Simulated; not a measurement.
# Cs2SnBr6, B3LYP: a self-consistent calculation at fixed positions

Program: an electronic-structure code (development build), plane waves with its own PAW datasets. The cell is a known structure type with other elements put in, at an estimated volume. It was generated, and needn't be a real material.

## Input

Lengths are in Å, energies in eV and positions fractional. Keys for the starting density, mixing and convergence are left out.

```yaml
crystal:
  lattice:
    - [0.0, 5.2964, 5.2964]
    - [5.2964, 0.0, 5.2964]
    - [5.2964, 5.2964, 0.0]
  atoms:
    - { symbol: Cs, position: [0.25, 0.25, 0.25] }
    - { symbol: Cs, position: [0.75, 0.75, 0.75] }
    - { symbol: Sn, position: [0.0, 0.0, 0.0] }
    - { symbol: Br, position: [0.76, 0.24, 0.24] }
    - { symbol: Br, position: [0.24, 0.76, 0.24] }
    - { symbol: Br, position: [0.24, 0.76, 0.76] }
    - { symbol: Br, position: [0.76, 0.24, 0.76] }
    - { symbol: Br, position: [0.24, 0.24, 0.76] }
    - { symbol: Br, position: [0.76, 0.76, 0.24] }
kpoints:
  mp_grid: { grid: [2, 2, 2], shift: [0, 0, 0] }
magnetization:
  spin_polarized: false
scf:
  occupations: { method: gaussian, width: 0.1971 }
hamiltonian:
  pseudopotentials: { kind: paw }
  xc: b3lyp
basis:
  ecutwfc: 420
```

## Result

The hybrid ran on the mesh above. Its free energy and density were then corrected to a 3×3×3 mesh, by adding the change that a BLYP run showed between the two meshes.

- Free energy: -34187.3066 eV per cell, -3798.5896 eV per atom (its zero depends on the PAW datasets)
- Valence electrons: 74
- k-points at the start of the run: 3
- Spin: not polarised

Electrons near each atom are the smooth valence density's integral over a sphere (radii in Å: Cs 1.40, Sn 1.40, Br 1.40). The spheres may overlap, only waves up to 11 Å⁻¹ are summed, and the values aren't ionic charges.

| Atom | Electrons |
|---|---|
| Cs 1 | 6.69 |
| Cs 2 | 6.69 |
| Sn 3 | 12.33 |
| Br 4 | 6.15 |
| Br 5 | 6.15 |
| Br 6 | 6.15 |
| Br 7 | 6.15 |
| Br 8 | 6.15 |
| Br 9 | 6.15 |

Long-wave Fourier components of the smooth valence density, as its integral over the cell times exp(-iG·r), in electrons:

| h k l | d, Å | Re | Im |
|---|---|---|---|
| 0 0 1 | 6.116 | 13.9 | 0.00 |
| 0 1 0 | 6.116 | 13.9 | 0.00 |
| 1 0 0 | 6.116 | 13.9 | 0.00 |
| 1 1 1 | 6.116 | 13.9 | 0.00 |
| 0 1 1 | 5.296 | 9.78 | 0.00 |
| 1 0 1 | 5.296 | 9.78 | 0.00 |
| 1 1 0 | 5.296 | 9.78 | 0.00 |
| 0 1 -1 | 3.745 | 10.0 | 0.00 |
| 1 0 -1 | 3.745 | 10.0 | 0.00 |
| 1 1 2 | 3.745 | 10.0 | 0.00 |
| 1 2 1 | 3.745 | 10.0 | 0.00 |
| 1 -1 0 | 3.745 | 10.0 | 0.00 |
| 2 1 1 | 3.745 | 10.0 | 0.00 |
| 1 1 -1 | 3.194 | 8.06 | 0.00 |

This state isn't known to be the ground state.
